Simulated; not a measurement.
# Mg4Ti4O12, PBE +U: a self-consistent calculation at fixed positions

Program: an electronic-structure code (development build), plane waves with its own PAW datasets. The cell matches entry 9003758 of the Crystallography Open Database, at 1.009 times its volume per atom.

## Input

Lengths are in Å, energies in eV and positions fractional. Keys for the starting density, mixing and convergence are left out.

```yaml
crystal:
  lattice:
    - [0.0, 2.92708066, 9.29442805]
    - [-2.53493338, -1.46355036, 9.29442805]
    - [2.53493338, -1.46355036, 9.29442805]
  atoms:
    - { symbol: Mg, position: [0.177815, 0.177815, 0.177815] }
    - { symbol: Mg, position: [0.677815, 0.677815, 0.677815] }
    - { symbol: Mg, position: [0.322185, 0.322185, 0.322185] }
    - { symbol: Mg, position: [0.822185, 0.822185, 0.822185] }
    - { symbol: Ti, position: [0.07248, 0.07248, 0.07248] }
    - { symbol: Ti, position: [0.57248, 0.57248, 0.57248] }
    - { symbol: Ti, position: [0.42752, 0.42752, 0.42752] }
    - { symbol: Ti, position: [0.92752, 0.92752, 0.92752] }
    - { symbol: O, position: [0.145005, 0.807305, 0.417305] }
    - { symbol: O, position: [0.645005, 0.307305, 0.917305] }
    - { symbol: O, position: [0.417305, 0.145005, 0.807305] }
    - { symbol: O, position: [0.917305, 0.645005, 0.307305] }
    - { symbol: O, position: [0.307305, 0.917305, 0.645005] }
    - { symbol: O, position: [0.807305, 0.417305, 0.145005] }
    - { symbol: O, position: [0.354995, 0.692695, 0.082695] }
    - { symbol: O, position: [0.854995, 0.192695, 0.582695] }
    - { symbol: O, position: [0.082695, 0.354995, 0.692695] }
    - { symbol: O, position: [0.582695, 0.854995, 0.192695] }
    - { symbol: O, position: [0.192695, 0.582695, 0.854995] }
    - { symbol: O, position: [0.692695, 0.082695, 0.354995] }
kpoints:
  mp_grid: { grid: [4, 4, 4], shift: [0.0, 0.0, 0.0] }
magnetization:
  spin_polarized: true
scf:
  occupations: { method: fermi_dirac }
hamiltonian:
  pseudopotentials: { kind: paw }
  xc: pbe
  hubbard:
    projectors: all-electron-ortho-atomic
    sites: [{ species: Ti, l: d, u_eff: 4.11 }]
basis:
  ecutwfc: 420
```

## Result

- Free energy: -24518.5001 eV per cell, -1225.9250 eV per atom (its zero depends on the PAW datasets)
- Energy extrapolated to zero smearing: -24518.5001 eV per cell
- Valence electrons: 160
- k-points at the start of the run: 14
- Spin: collinear, with every site's spin moment under 0.01 μB

Electrons near each atom are the smooth valence density's integral over a sphere (radii in Å: Mg 1.40, Ti 1.40, O 0.95). The spheres may overlap, only waves up to 11 Å⁻¹ are summed, and the values aren't ionic charges.

| Atom | Electrons |
|---|---|
| Mg 1 | 9.57 |
| Mg 2 | 9.57 |
| Mg 3 | 9.57 |
| Mg 4 | 9.57 |
| Ti 5 | 11.96 |
| Ti 6 | 11.96 |
| Ti 7 | 11.96 |
| Ti 8 | 11.96 |
| O 9 | 5.80 |
| O 10 | 5.80 |
| O 11 | 5.80 |
| O 12 | 5.80 |
| O 13 | 5.80 |
| O 14 | 5.80 |
| O 15 | 5.80 |
| O 16 | 5.80 |
| O 17 | 5.80 |
| O 18 | 5.80 |
| O 19 | 5.80 |
| O 20 | 5.80 |

Long-wave Fourier components of the smooth valence density, as its integral over the cell times exp(-iG·r), in electrons:

| h k l | d, Å | Re | Im |
|---|---|---|---|
| 2 2 2 | 4.647 | -7.88 | 0.00 |
| 0 1 1 | 4.188 | 5.69 | 0.00 |
| 1 1 0 | 4.188 | 5.69 | 0.00 |
| 1 0 1 | 4.188 | 5.69 | 0.00 |
| 1 2 1 | 3.715 | -22.1 | 0.00 |
| 1 1 2 | 3.715 | -22.1 | 0.00 |
| 2 1 1 | 3.715 | -22.1 | 0.00 |
| 2 3 3 | 2.730 | -42.1 | 0.00 |
| 3 3 2 | 2.730 | -42.1 | 0.00 |
| 3 2 3 | 2.730 | -42.1 | 0.00 |
| 1 0 -1 | 2.535 | 27.9 | 0.00 |
| 1 -1 0 | 2.535 | 27.9 | 0.00 |
| 0 1 -1 | 2.535 | 27.9 | 0.00 |
| 3 4 3 | 2.354 | -1.39 | 0.00 |

This state isn't known to be the ground state.
